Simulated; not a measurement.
# Ni4S8, r2SCAN: a self-consistent calculation at fixed positions

Program: an electronic-structure code (development build), plane waves with its own PAW datasets. The cell is strained, with displaced atoms. It was generated, and needn't be a real material.

## Input

Lengths are in Å, energies in eV and positions fractional. Keys for the starting density, mixing and convergence are left out.

```yaml
crystal:
  lattice:
    - [5.543431, 0.14387, -0.1269]
    - [0.14387, 5.616227, 0.093348]
    - [-0.1269, 0.093348, 5.716268]
  atoms:
    - { symbol: Ni, position: [0.087039, 0.998365, 0.033616] }
    - { symbol: Ni, position: [0.541695, 0.998991, 0.567342] }
    - { symbol: Ni, position: [0.483827, 0.503991, 0.020329] }
    - { symbol: Ni, position: [0.035004, 0.478111, 0.50928] }
    - { symbol: S, position: [0.405206, 0.378334, 0.379338] }
    - { symbol: S, position: [0.127262, 0.621796, 0.897455] }
    - { symbol: S, position: [0.921489, 0.162152, 0.633037] }
    - { symbol: S, position: [0.590745, 0.914472, 0.177928] }
    - { symbol: S, position: [0.595231, 0.588067, 0.617969] }
    - { symbol: S, position: [0.843531, 0.416579, 0.128728] }
    - { symbol: S, position: [0.11912, 0.930452, 0.399091] }
    - { symbol: S, position: [0.403836, 0.110017, 0.875996] }
kpoints:
  mp_grid: { grid: [3, 3, 3], shift: [0.0, 0.0, 0.0] }
magnetization:
  spin_polarized: false
scf:
  occupations: { method: methfessel_paxton, width: 0.2687 }
  lower_state_search: "off"
hamiltonian:
  pseudopotentials: { kind: paw }
  xc: r2scan
basis:
  ecutwfc: 500
```

## Result

- Free energy: -30628.1156 eV per cell, -2552.3430 eV per atom (its zero depends on the PAW datasets)
- Energy extrapolated to zero smearing: -30628.1178 eV per cell
- Valence electrons: 120
- k-points at the start of the run: 14
- Spin: not polarised

Electrons near each atom are the smooth valence density's integral over a sphere (radii in Å: Ni 1.38, S 1.32). The spheres may overlap, only waves up to 11 Å⁻¹ are summed, and the values aren't ionic charges.

| Atom | Electrons |
|---|---|
| Ni 1 | 17.97 |
| Ni 2 | 18.08 |
| Ni 3 | 18.22 |
| Ni 4 | 17.96 |
| S 5 | 5.55 |
| S 6 | 5.41 |
| S 7 | 5.59 |
| S 8 | 5.32 |
| S 9 | 5.43 |
| S 10 | 5.37 |
| S 11 | 5.47 |
| S 12 | 5.68 |

Long-wave Fourier components of the smooth valence density, as its integral over the cell times exp(-iG·r), in electrons:

| h k l | d, Å | Re | Im |
|---|---|---|---|
| 0 0 1 | 5.709 | -0.39 | 1.28 |
| 0 1 0 | 5.608 | -0.26 | -4.00 |
| 1 0 0 | 5.534 | -4.19 | -10.0 |
| 0 1 1 | 4.072 | 1.15 | 6.87 |
| 1 0 -1 | 4.069 | -1.93 | -4.93 |
| 1 1 0 | 4.047 | -0.27 | -3.88 |
| 0 1 -1 | 3.933 | -0.58 | 0.60 |
| 1 0 1 | 3.885 | -5.42 | -13.6 |
| 1 -1 0 | 3.839 | -1.66 | 1.01 |
| 1 1 -1 | 3.316 | 46.4 | 1.27 |
| 1 1 1 | 3.288 | 41.2 | -17.7 |
| 1 -1 -1 | 3.272 | 44.7 | -4.40 |
| 1 -1 1 | 3.106 | 36.8 | -24.7 |
| 0 0 2 | 2.855 | 46.8 | -20.1 |

This state isn't known to be the ground state.
